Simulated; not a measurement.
# Al2Nd4, PBE: a self-consistent calculation at fixed positions

Program: an electronic-structure code (development build), plane waves with its own PAW datasets. The cell is disordered. It was generated, and needn't be a real material.

## Input

Lengths are in Å, energies in eV and positions fractional. Keys for the starting density, mixing and convergence are left out.

```yaml
crystal:
  lattice:
    - [5.085137, -0.550827, 0.265137]
    - [0.27544, 5.723903, 0.437682]
    - [-0.456912, -0.076507, 4.606404]
  atoms:
    - { symbol: Al, position: [0.183789, 0.603499, 0.57208] }
    - { symbol: Al, position: [0.61314, 0.75792, 0.505115] }
    - { symbol: Nd, position: [0.39818, 0.495757, 0.090575] }
    - { symbol: Nd, position: [0.759173, 0.325425, 0.639533] }
    - { symbol: Nd, position: [0.236317, 0.061522, 0.481105] }
    - { symbol: Nd, position: [0.915324, 0.802565, 0.000556] }
kpoints:
  mp_grid: { grid: [4, 3, 4], shift: [0.5, 0.5, 0.5] }
magnetization:
  spin_polarized: false
scf:
  occupations: { method: fermi_dirac }
  lower_state_search: "off"
hamiltonian:
  pseudopotentials: { kind: paw }
  xc: pbe
basis:
  ecutwfc: 420
```

## Result

- Free energy: -30390.5378 eV per cell, -5065.0896 eV per atom (its zero depends on the PAW datasets)
- Energy extrapolated to zero smearing: -30389.7215 eV per cell
- Valence electrons: 62
- k-points at the start of the run: 24
- Spin: not polarised

Electrons near each atom are the smooth valence density's integral over a sphere (radii in Å: Al 1.40, Nd 1.40). The spheres may overlap, only waves up to 11 Å⁻¹ are summed, and the values aren't ionic charges.

| Atom | Electrons |
|---|---|
| Al 1 | 2.79 |
| Al 2 | 2.67 |
| Nd 3 | 11.97 |
| Nd 4 | 11.88 |
| Nd 5 | 11.90 |
| Nd 6 | 11.87 |

Long-wave Fourier components of the smooth valence density, as its integral over the cell times exp(-iG·r), in electrons:

| h k l | d, Å | Re | Im |
|---|---|---|---|
| 0 1 0 | 5.731 | -3.86 | -0.53 |
| 1 0 0 | 5.109 | 1.45 | -1.43 |
| 0 0 1 | 4.619 | -1.03 | 1.81 |
| 1 -1 0 | 3.919 | 9.31 | -10.3 |
| 1 1 0 | 3.716 | 8.99 | 1.31 |
| 0 1 1 | 3.692 | -3.87 | 14.0 |
| 0 1 -1 | 3.508 | -12.9 | 12.9 |
| 1 0 -1 | 3.500 | 9.93 | -0.89 |
| 1 0 1 | 3.357 | -7.83 | 6.44 |
| 1 -1 -1 | 3.093 | 7.38 | 14.2 |
| 1 1 1 | 2.900 | 5.02 | 18.9 |
| 1 -1 1 | 2.893 | 13.0 | -2.07 |
| 1 1 -1 | 2.891 | -2.21 | 15.4 |
| 0 2 0 | 2.865 | 1.82 | 4.40 |

This state isn't known to be the ground state.
